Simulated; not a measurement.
# KCl2, r2SCAN: a self-consistent calculation at fixed positions

Program: an electronic-structure code (development build), plane waves with its own PAW datasets. The system is an isolated atom, molecule or cluster in a periodic box.

## Input

Lengths are in Å, energies in eV and positions fractional. Keys for the starting density, mixing and convergence are left out.

```yaml
crystal:
  lattice:
    - [17.902499, 0.0, 0.0]
    - [0.0, 17.902499, 0.0]
    - [0.0, 0.0, 17.902499]
  atoms:
    - { symbol: K, position: [0.5, 0.5, 0.5] }
    - { symbol: Cl, position: [0.5, 0.5, 0.674466051] }
    - { symbol: Cl, position: [0.5, 0.5, 0.325533949] }
kpoints:
  mp_grid: { grid: [1, 1, 1], shift: [0.0, 0.0, 0.0] }
magnetization:
  spin_polarized: true
scf:
  occupations: { method: fermi_dirac, width: 0.011 }
hamiltonian:
  pseudopotentials: { kind: paw }
  xc: r2scan
basis:
  ecutwfc: 500
```

## Result

- Free energy: -3711.4383 eV per cell, -1237.1461 eV per atom (its zero depends on the PAW datasets)
- Energy extrapolated to zero smearing: -3711.4310 eV per cell
- Valence electrons: 23
- k-points at the start of the run: 1 (the crystal's symmetry wasn't imposed)
- Spin: collinear
- Total spin moment of the cell: about -1.0 μB

Electrons near each atom are the smooth valence density's integral over a sphere (radii in Å: K 1.40, Cl 1.28). The spheres may overlap, only waves up to 11 Å⁻¹ are summed, and the values aren't ionic charges. The spin moments are the program's own, from other spheres that don't overlap.

| Atom | Electrons | Spin moment, μB |
|---|---|---|
| K 1 | 7.78 | 0.00 |
| Cl 2 | 6.03 | -0.44 |
| Cl 3 | 6.03 | -0.44 |

Long-wave Fourier components of the smooth valence density, as its integral over the cell times exp(-iG·r), in electrons:

| h k l | d, Å | Re | Im |
|---|---|---|---|
| 0 0 1 | 17.902 | -14.7 | 0.00 |
| 0 1 0 | 17.902 | -22.6 | 0.00 |
| 1 0 0 | 17.902 | -22.6 | 0.00 |
| 0 1 1 | 12.659 | 14.5 | 0.00 |
| 0 1 -1 | 12.659 | 14.5 | 0.00 |
| 1 0 1 | 12.659 | 14.5 | 0.00 |
| 1 0 -1 | 12.659 | 14.5 | 0.00 |
| 1 1 0 | 12.659 | 22.2 | 0.00 |
| 1 -1 0 | 12.659 | 22.1 | 0.00 |
| 1 1 1 | 10.336 | -14.2 | 0.00 |
| 1 1 -1 | 10.336 | -14.2 | 0.00 |
| 1 -1 1 | 10.336 | -14.2 | 0.00 |
| 1 -1 -1 | 10.336 | -14.2 | 0.00 |
| 0 0 2 | 8.951 | -0.10 | 0.00 |

This state isn't known to be the ground state.
